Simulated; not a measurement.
# B4Tm2C4Ge, r2SCAN: a self-consistent calculation at fixed positions

Program: an electronic-structure code (development build), plane waves with its own PAW datasets. The cell is a crystal's, with a point defect. It was generated, and needn't be a real material.

## Input

Lengths are in Å, energies in eV and positions fractional. Keys for the starting density, mixing and convergence are left out.

```yaml
crystal:
  lattice:
    - [5.712675, -0.06067, -0.02778]
    - [-0.06067, 5.647788, 0.09082]
    - [-0.01812, 0.059239, 3.747055]
  atoms:
    - { symbol: B, position: [0.361449, 0.853611, 0.471284] }
    - { symbol: B, position: [0.132683, 0.361379, 0.490491] }
    - { symbol: B, position: [0.657002, 0.139423, 0.510296] }
    - { symbol: B, position: [0.861589, 0.619962, 0.505436] }
    - { symbol: Tm, position: [0.022052, 0.999073, 0.993332] }
    - { symbol: Tm, position: [0.510924, 0.49276, 0.021847] }
    - { symbol: C, position: [0.180938, 0.676758, 0.514526] }
    - { symbol: C, position: [0.326509, 0.159605, 0.509867] }
    - { symbol: C, position: [0.843609, 0.334509, 0.49852] }
    - { symbol: C, position: [0.668824, 0.851561, 0.490431] }
    - { symbol: Ge, position: [0.481229, 0.072193, 0.015871] }
kpoints:
  mp_grid: { grid: [3, 3, 5], shift: [0.0, 0.0, 0.0] }
magnetization:
  spin_polarized: false
scf:
  occupations: { method: fermi_dirac }
  lower_state_search: standard
hamiltonian:
  pseudopotentials: { kind: paw }
  xc: r2scan
basis:
  ecutwfc: 500
```

## Result

- Free energy: -31778.1745 eV per cell, -2888.9250 eV per atom (its zero depends on the PAW datasets)
- Energy extrapolated to zero smearing: -31777.9257 eV per cell
- Valence electrons: 88
- k-points at the start of the run: 23
- Spin: not polarised

Electrons near each atom are the smooth valence density's integral over a sphere (radii in Å: B 1.15, Tm 1.40, C 1.06, Ge 1.40). The spheres may overlap, only waves up to 11 Å⁻¹ are summed, and the values aren't ionic charges.

| Atom | Electrons |
|---|---|
| B 1 | 3.70 |
| B 2 | 3.26 |
| B 3 | 3.66 |
| B 4 | 3.12 |
| Tm 5 | 20.97 |
| Tm 6 | 21.05 |
| C 7 | 4.10 |
| C 8 | 4.09 |
| C 9 | 4.22 |
| C 10 | 3.98 |
| Ge 11 | 13.86 |

Long-wave Fourier components of the smooth valence density, as its integral over the cell times exp(-iG·r), in electrons:

| h k l | d, Å | Re | Im |
|---|---|---|---|
| 1 0 0 | 5.712 | -12.0 | -2.98 |
| 0 1 0 | 5.645 | 11.4 | -6.33 |
| 1 -1 0 | 4.058 | 19.8 | -10.1 |
| 1 1 0 | 3.973 | 20.1 | 0.29 |
| 0 0 1 | 3.745 | 27.5 | -2.78 |
| 0 1 1 | 3.168 | 8.49 | -3.09 |
| 1 0 -1 | 3.145 | -10.4 | -6.34 |
| 1 0 1 | 3.119 | -9.84 | 1.82 |
| 0 1 -1 | 3.076 | 9.04 | -6.69 |
| 2 0 0 | 2.856 | 33.0 | -3.76 |
| 0 2 0 | 2.822 | 31.2 | -5.48 |
| 1 -1 -1 | 2.793 | 27.0 | -8.79 |
| 1 1 1 | 2.747 | 24.6 | 0.62 |
| 1 -1 1 | 2.713 | 25.7 | -9.96 |

This state isn't known to be the ground state.
